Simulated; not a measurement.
# Sb4Se4Cu4, a composed functional: a self-consistent calculation at fixed positions

Program: an electronic-structure code (development build), plane waves with its own PAW datasets. The cell is a known structure type with other elements put in, then strained and with its atoms displaced. It was generated, and needn't be a real material.

## Input

Lengths are in Å, energies in eV and positions fractional. Keys for the starting density, mixing and convergence are left out.

```yaml
crystal:
  lattice:
    - [7.611804, -0.059796, 0.123886]
    - [-0.028372, 3.716656, -0.002117]
    - [0.148298, -0.005342, 9.060088]
  atoms:
    - { symbol: Sb, position: [0.115332, 0.331926, 0.140891] }
    - { symbol: Sb, position: [0.377901, 0.725084, 0.641791] }
    - { symbol: Sb, position: [0.609109, 0.236447, 0.372134] }
    - { symbol: Sb, position: [0.897441, 0.720325, 0.879125] }
    - { symbol: Se, position: [0.807619, 0.235858, 0.073467] }
    - { symbol: Se, position: [0.69085, 0.753423, 0.536081] }
    - { symbol: Se, position: [0.310642, 0.266323, 0.47296] }
    - { symbol: Se, position: [0.200036, 0.704377, 0.955805] }
    - { symbol: Cu, position: [0.541844, 0.318995, 0.836762] }
    - { symbol: Cu, position: [0.953265, 0.82807, 0.347378] }
    - { symbol: Cu, position: [0.006938, 0.252071, 0.672252] }
    - { symbol: Cu, position: [0.485125, 0.760146, 0.184588] }
kpoints:
  mp_grid: { grid: [3, 5, 2], shift: [0.5, 0.0, 0.5] }
magnetization:
  spin_polarized: false
scf:
  occupations: { method: fermi_dirac, width: 0.1017 }
  lower_state_search: "off"
hamiltonian:
  pseudopotentials: { kind: paw }
  xc:
    exchange: { pbe: { weight: 1.0, kappa: 1.222, mu: 0.2517 } }
    correlation: pbe
basis:
  ecutwfc: 420
```

## Result

- Free energy: -74603.2654 eV per cell, -6216.9388 eV per atom (its zero depends on the PAW datasets)
- Energy extrapolated to zero smearing: -74603.1930 eV per cell
- Valence electrons: 200
- k-points at the start of the run: 15
- Spin: not polarised

Electrons near each atom are the smooth valence density's integral over a sphere (radii in Å: Sb 1.40, Se 1.40, Cu 1.40). The spheres may overlap, only waves up to 11 Å⁻¹ are summed, and the values aren't ionic charges.

| Atom | Electrons |
|---|---|
| Sb 1 | 13.38 |
| Sb 2 | 13.35 |
| Sb 3 | 13.41 |
| Sb 4 | 13.26 |
| Se 5 | 15.22 |
| Se 6 | 15.35 |
| Se 7 | 15.37 |
| Se 8 | 15.40 |
| Cu 9 | 18.19 |
| Cu 10 | 18.23 |
| Cu 11 | 18.18 |
| Cu 12 | 18.24 |

Long-wave Fourier components of the smooth valence density, as its integral over the cell times exp(-iG·r), in electrons:

| h k l | d, Å | Re | Im |
|---|---|---|---|
| 0 0 1 | 9.056 | -3.36 | -2.09 |
| 1 0 0 | 7.608 | -0.41 | 5.61 |
| 1 0 1 | 5.921 | 16.0 | -0.15 |
| 1 0 -1 | 5.734 | 6.41 | -3.23 |
| 0 0 2 | 4.528 | 4.59 | -0.03 |
| 1 0 2 | 3.948 | -10.3 | -4.64 |
| 1 0 -2 | 3.837 | 14.3 | -0.62 |
| 2 0 0 | 3.804 | 27.9 | 3.33 |
| 0 1 0 | 3.716 | -9.50 | 0.25 |
| 2 0 1 | 3.549 | -3.64 | -4.72 |
| 2 0 -1 | 3.467 | 2.04 | -7.13 |
| 0 1 -1 | 3.439 | -22.4 | 14.0 |
| 0 1 1 | 3.437 | -2.30 | -12.0 |
| 1 -1 0 | 3.360 | 5.36 | 12.2 |

This state isn't known to be the ground state.
